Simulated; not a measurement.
# Ag, revPBE: a self-consistent calculation at fixed positions

Program: an electronic-structure code (development build), plane waves with its own PAW datasets. The system is an isolated atom, molecule or cluster in a periodic box.

## Input

Lengths are in Å, energies in eV and positions fractional. Keys for the starting density, mixing and convergence are left out.

```yaml
crystal:
  lattice:
    - [9.003018, 0.0, 0.0]
    - [0.0, 9.003018, 0.0]
    - [0.0, 0.0, 9.003018]
  atoms:
    - { symbol: Ag, position: [0.5, 0.5, 0.5], spin: 1.0 }
kpoints:
  mp_grid: { grid: [1, 1, 1], shift: [0.0, 0.0, 0.0] }
magnetization:
  spin_polarized: true
scf:
  occupations: { method: gaussian, width: 0.0104 }
hamiltonian:
  pseudopotentials: { kind: paw }
  xc: revpbe
basis:
  ecutwfc: 420
```

## Result

- Free energy: -7594.1598 eV per cell, -7594.1598 eV per atom (its zero depends on the PAW datasets)
- Energy extrapolated to zero smearing: -7594.1598 eV per cell
- Valence electrons: 19
- k-points at the start of the run: 1
- Spin: collinear
- Total spin moment of the cell: about 1.0 μB

Electrons near each atom are the smooth valence density's integral over a sphere (radii in Å: Ag 1.40). The spheres may overlap, only waves up to 11 Å⁻¹ are summed, and the values aren't ionic charges. The spin moments are the program's own, from other spheres that don't overlap.

| Atom | Electrons | Spin moment, μB |
|---|---|---|
| Ag 1 | 17.79 | 0.99 |

Long-wave Fourier components of the smooth valence density, as its integral over the cell times exp(-iG·r), in electrons:

| h k l | d, Å | Re | Im |
|---|---|---|---|
| 0 0 1 | 9.003 | -18.0 | 0.00 |
| 0 1 0 | 9.003 | -18.0 | 0.00 |
| 1 0 0 | 9.003 | -18.0 | 0.00 |
| 0 1 1 | 6.366 | 17.1 | 0.00 |
| 0 1 -1 | 6.366 | 17.1 | 0.00 |
| 1 0 1 | 6.366 | 17.1 | 0.00 |
| 1 0 -1 | 6.366 | 17.1 | 0.00 |
| 1 1 0 | 6.366 | 17.1 | 0.00 |
| 1 -1 0 | 6.366 | 17.1 | 0.00 |
| 1 1 1 | 5.198 | -16.4 | 0.00 |
| 1 1 -1 | 5.198 | -16.4 | 0.00 |
| 1 -1 1 | 5.198 | -16.4 | 0.00 |
| 1 -1 -1 | 5.198 | -16.4 | 0.00 |
| 0 0 2 | 4.502 | 15.6 | 0.00 |

This state isn't known to be the ground state.
